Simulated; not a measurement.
# La3Sn7Co2, r2SCAN: a self-consistent calculation at fixed positions

Program: an electronic-structure code (development build), plane waves with its own PAW datasets. The cell is strained, with displaced atoms. It was generated, and needn't be a real material.

## Input

Lengths are in Å, energies in eV and positions fractional. Keys for the starting density, mixing and convergence are left out.

```yaml
crystal:
  lattice:
    - [4.517346, 0.010189, 0.116696]
    - [2.22804, -13.021644, 0.154195]
    - [-0.11695, 0.031949, -4.476663]
  atoms:
    - { symbol: La, position: [0.175475, 0.626546, 0.984786] }
    - { symbol: La, position: [0.794122, 0.37416, 0.005115] }
    - { symbol: Sn, position: [0.093662, 0.819303, 0.510232] }
    - { symbol: Sn, position: [0.909967, 0.17705, 0.507744] }
    - { symbol: La, position: [0.491002, 0.999293, 0.492918] }
    - { symbol: Sn, position: [0.001976, 0.000754, 0.989365] }
    - { symbol: Sn, position: [0.26838, 0.436019, 0.497661] }
    - { symbol: Sn, position: [0.711179, 0.564409, 0.481488] }
    - { symbol: Sn, position: [0.403715, 0.18096, 0.992296] }
    - { symbol: Sn, position: [0.595495, 0.816093, 0.007391] }
    - { symbol: Co, position: [0.382442, 0.254784, 0.540093] }
    - { symbol: Co, position: [0.622734, 0.746465, 0.508105] }
kpoints:
  mp_grid: { grid: [4, 2, 4], shift: [0.5, 0.0, 0.0] }
magnetization:
  spin_polarized: false
scf:
  occupations: { method: fermi_dirac }
  lower_state_search: "off"
hamiltonian:
  pseudopotentials: { kind: paw }
  xc: r2scan
basis:
  ecutwfc: 500
```

## Result

- Free energy: -71332.5977 eV per cell, -5944.3831 eV per atom (its zero depends on the PAW datasets)
- Energy extrapolated to zero smearing: -71332.4821 eV per cell
- Valence electrons: 165
- k-points at the start of the run: 16
- Spin: not polarised

Electrons near each atom are the smooth valence density's integral over a sphere (radii in Å: La 1.40, Sn 1.40, Co 1.39). The spheres may overlap, only waves up to 11 Å⁻¹ are summed, and the values aren't ionic charges.

| Atom | Electrons |
|---|---|
| La 1 | 8.26 |
| La 2 | 8.26 |
| Sn 3 | 12.49 |
| Sn 4 | 12.48 |
| La 5 | 8.40 |
| Sn 6 | 12.34 |
| Sn 7 | 12.57 |
| Sn 8 | 12.57 |
| Sn 9 | 12.54 |
| Sn 10 | 12.50 |
| Co 11 | 17.23 |
| Co 12 | 17.23 |

Long-wave Fourier components of the smooth valence density, as its integral over the cell times exp(-iG·r), in electrons:

| h k l | d, Å | Re | Im |
|---|---|---|---|
| 0 1 0 | 13.026 | 6.43 | 0.29 |
| 0 2 0 | 6.513 | -25.7 | -0.48 |
| 0 0 1 | 4.472 | -33.2 | 5.12 |
| 1 0 0 | 4.450 | -16.4 | -0.20 |
| 1 1 0 | 4.443 | -15.2 | -0.19 |
| 0 3 0 | 4.342 | -19.2 | -1.38 |
| 0 1 -1 | 4.249 | 11.0 | -2.30 |
| 0 1 1 | 4.210 | 17.9 | 1.22 |
| 1 -1 0 | 4.013 | 25.5 | -0.96 |
| 1 2 0 | 3.996 | 27.1 | -1.41 |
| 0 2 -1 | 3.712 | 17.1 | 5.12 |
| 0 2 1 | 3.662 | 17.9 | -5.62 |
| 1 -2 0 | 3.420 | 17.0 | -0.24 |
| 1 3 0 | 3.402 | 14.5 | -1.09 |

This state isn't known to be the ground state.
